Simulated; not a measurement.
# CuSe, LDA +U: a self-consistent calculation at fixed positions

Program: an electronic-structure code (development build), plane waves with its own PAW datasets. The cell is a known structure type with other elements put in, then strained and with its atoms displaced. It was generated, and needn't be a real material.

## Input

Lengths are in Å, energies in eV and positions fractional. Keys for the starting density, mixing and convergence are left out.

```yaml
crystal:
  lattice:
    - [0.05302, 2.609717, 2.520292]
    - [2.622161, 0.003093, 2.570219]
    - [2.656377, 2.69386, -0.031123]
  atoms:
    - { symbol: Cu, position: [0.993916, 0.995485, 0.014826] }
    - { symbol: Se, position: [0.277361, 0.273271, 0.245358] }
kpoints:
  mp_grid: { grid: [6, 6, 6], shift: [0.0, 0.0, 0.0] }
magnetization:
  spin_polarized: true
  magnetic_field: 28.8
scf:
  occupations: { method: tetrahedron }
hamiltonian:
  pseudopotentials: { kind: paw }
  xc: lda
  hubbard:
    projectors: all-electron-ortho-atomic
    sites: [{ species: Cu, l: d, u_eff: 2.43 }]
basis:
  ecutwfc: 420
```

## Result

- Free energy: -11938.5535 eV per cell, -5969.2767 eV per atom (its zero depends on the PAW datasets)
- Valence electrons: 35
- k-points at the start of the run: 112
- Spin: collinear, with every site's spin moment under 0.01 μB

Electrons near each atom are the smooth valence density's integral over a sphere (radii in Å: Cu 1.40, Se 1.40). The spheres may overlap, only waves up to 11 Å⁻¹ are summed, and the values aren't ionic charges.

| Atom | Electrons |
|---|---|
| Cu 1 | 19.24 |
| Se 2 | 15.44 |

Eigenvalues of the Hubbard occupation matrices (spin up; spin down):

- Cu 1 3d: 0.95 0.96 0.96 0.99 0.99; 0.95 0.96 0.96 0.99 0.99

Long-wave Fourier components of the smooth valence density, as the integral over the cell of the density times exp(-iG·r), in electrons:

| h k l | d, Å | Re | Im |
|---|---|---|---|
| 0 0 1 | 3.067 | 14.9 | -12.4 |
| 1 1 1 | 3.018 | 17.7 | 10.1 |
| 0 1 0 | 3.016 | 13.0 | -10.3 |
| 1 0 0 | 2.939 | 12.6 | -9.97 |
| 1 0 1 | 2.648 | 3.80 | 0.67 |
| 0 1 1 | 2.612 | 3.75 | 0.26 |
| 1 1 0 | 2.560 | 4.17 | 3.95 |
| 1 1 2 | 1.891 | 17.9 | -3.20 |
| 0 1 -1 | 1.870 | 17.8 | 0.04 |
| 1 2 1 | 1.835 | 17.0 | -2.99 |
| 1 -1 0 | 1.829 | 17.6 | -0.07 |
| 1 0 -1 | 1.821 | 17.3 | -0.02 |
| 2 1 1 | 1.812 | 16.8 | -3.00 |
| 1 0 2 | 1.618 | 9.90 | 4.75 |

This state isn't known to be the ground state.
